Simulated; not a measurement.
# Fe2C2O6, PBE +U: a self-consistent calculation at fixed positions

Program: an electronic-structure code (development build), plane waves with its own PAW datasets. The cell matches entry 9016709 of the Crystallography Open Database, at 0.988 times its volume per atom.

## Input

Lengths are in Å, energies in eV and positions fractional. Keys for the starting density, mixing and convergence are left out.

```yaml
crystal:
  lattice:
    - [2.16437083, 1.24959927, 4.1415313]
    - [-2.16437083, 1.24959927, 4.1415313]
    - [0.0, -2.49919855, 4.1415313]
  atoms:
    - { symbol: Fe, position: [0.0, 0.0, 0.0] }
    - { symbol: Fe, position: [0.5, 0.5, 0.5] }
    - { symbol: C, position: [0.25, 0.25, 0.25] }
    - { symbol: C, position: [0.75, 0.75, 0.75] }
    - { symbol: O, position: [0.5396, 0.9604, 0.25] }
    - { symbol: O, position: [0.25, 0.5396, 0.9604] }
    - { symbol: O, position: [0.9604, 0.25, 0.5396] }
    - { symbol: O, position: [0.4604, 0.0396, 0.75] }
    - { symbol: O, position: [0.75, 0.4604, 0.0396] }
    - { symbol: O, position: [0.0396, 0.75, 0.4604] }
kpoints:
  mp_grid: { grid: [5, 5, 5], shift: [0.5, 0.5, 0.5] }
magnetization:
  spin_polarized: true
scf:
  occupations: { method: fermi_dirac }
hamiltonian:
  pseudopotentials: { kind: paw }
  xc: pbe
  hubbard: { projectors: atomic, sites: [{ species: Fe, l: d, u_eff: 3.39 }] }
basis:
  ecutwfc: 420
```

## Result

- Free energy: -12856.5163 eV per cell, -1285.6516 eV per atom (its zero depends on the PAW datasets)
- Energy extrapolated to zero smearing: -12856.5162 eV per cell
- Valence electrons: 76
- k-points at the start of the run: 19
- Spin: collinear, with every site's spin moment under 0.01 μB

Electrons near each atom are the smooth valence density's integral over a sphere (radii in Å: Fe 1.40, C 1.06, O 0.95). The spheres may overlap, only waves up to 11 Å⁻¹ are summed, and the values aren't ionic charges.

| Atom | Electrons |
|---|---|
| Fe 1 | 17.72 |
| Fe 2 | 17.72 |
| C 3 | 6.43 |
| C 4 | 6.43 |
| O 5 | 6.17 |
| O 6 | 6.17 |
| O 7 | 6.17 |
| O 8 | 6.17 |
| O 9 | 6.17 |
| O 10 | 6.17 |

Long-wave Fourier components of the smooth valence density, as its integral over the cell times exp(-iG·r), in electrons:

| h k l | d, Å | Re | Im |
|---|---|---|---|
| 1 1 0 | 3.210 | 14.7 | 0.00 |
| 1 0 1 | 3.210 | 14.7 | 0.00 |
| 0 1 1 | 3.210 | 14.7 | 0.00 |
| 2 1 1 | 2.392 | 26.6 | 0.00 |
| 1 2 1 | 2.392 | 26.6 | 0.00 |
| 1 1 2 | 2.392 | 26.6 | 0.00 |
| 0 1 -1 | 2.164 | 11.6 | 0.00 |
| 1 0 -1 | 2.164 | 11.6 | 0.00 |
| 1 -1 0 | 2.164 | 11.6 | 0.00 |
| 2 2 2 | 2.071 | -4.07 | 0.00 |
| 1 2 0 | 1.918 | -13.9 | 0.00 |
| 2 0 1 | 1.918 | -13.9 | 0.00 |
| 2 1 0 | 1.918 | 13.9 | 0.00 |
| 0 1 2 | 1.918 | -13.9 | 0.00 |

This state isn't known to be the ground state.
